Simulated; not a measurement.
# Mn2O4, r2SCAN: a self-consistent calculation at fixed positions

Program: an electronic-structure code (development build), plane waves with its own PAW datasets. The cell is a known structure type with other elements put in, at an estimated volume. It was generated, and needn't be a real material.

## Input

Lengths are in Å, energies in eV and positions fractional. Keys for the starting density, mixing and convergence are left out.

```yaml
crystal:
  lattice:
    - [4.49008811, 0.0, 0.0]
    - [0.0, 4.49008811, 0.0]
    - [0.0, 0.0, 2.95156695]
  atoms:
    - { symbol: Mn, position: [0.0, 0.0, 0.0], spin: 3.0 }
    - { symbol: Mn, position: [0.5, 0.5, 0.5], spin: -3.0 }
    - { symbol: O, position: [0.304, 0.304, 0.0] }
    - { symbol: O, position: [0.696, 0.696, 0.0] }
    - { symbol: O, position: [0.804, 0.196, 0.5] }
    - { symbol: O, position: [0.196, 0.804, 0.5] }
kpoints:
  mp_grid: { grid: [4, 4, 6], shift: [0.0, 0.0, 0.5] }
magnetization:
  spin_polarized: true
scf:
  occupations: { method: fermi_dirac }
hamiltonian:
  pseudopotentials: { kind: paw }
  xc: r2scan
basis:
  ecutwfc: 500
```

## Result

- Free energy: -10083.6937 eV per cell, -1680.6156 eV per atom (its zero depends on the PAW datasets)
- Energy extrapolated to zero smearing: -10083.6905 eV per cell
- Valence electrons: 54
- k-points at the start of the run: 21
- Spin: collinear
- Total spin moment of the cell: about 0.0 μB

Electrons near each atom are the smooth valence density's integral over a sphere (radii in Å: Mn 1.40, O 0.95). The spheres may overlap, only waves up to 11 Å⁻¹ are summed, and the values aren't ionic charges. The spin moments are the program's own, from other spheres that don't overlap.

| Atom | Electrons | Spin moment, μB |
|---|---|---|
| Mn 1 | 15.38 | 2.51 |
| Mn 2 | 15.38 | -2.51 |
| O 3 | 5.71 | -0.03 |
| O 4 | 5.71 | -0.03 |
| O 5 | 5.71 | 0.03 |
| O 6 | 5.71 | 0.03 |

Long-wave Fourier components of the smooth valence density, as its integral over the cell times exp(-iG·r), in electrons:

| h k l | d, Å | Re | Im |
|---|---|---|---|
| 1 1 0 | 3.175 | 22.8 | 0.00 |
| 1 -1 0 | 3.175 | 22.8 | 0.00 |
| 0 1 1 | 2.466 | 12.7 | 0.00 |
| 0 1 -1 | 2.466 | 12.7 | 0.00 |
| 1 0 1 | 2.466 | 12.7 | 0.00 |
| 1 0 -1 | 2.466 | 12.7 | 0.00 |
| 0 2 0 | 2.245 | 5.79 | 0.00 |
| 2 0 0 | 2.245 | 5.79 | 0.00 |
| 1 1 1 | 2.162 | -11.9 | 0.00 |
| 1 1 -1 | 2.162 | -11.9 | 0.00 |
| 1 -1 1 | 2.162 | 11.9 | 0.00 |
| 1 -1 -1 | 2.162 | 11.9 | 0.00 |
| 1 2 0 | 2.008 | 7.22 | 0.00 |
| 1 -2 0 | 2.008 | -7.22 | 0.00 |

This state isn't known to be the ground state.
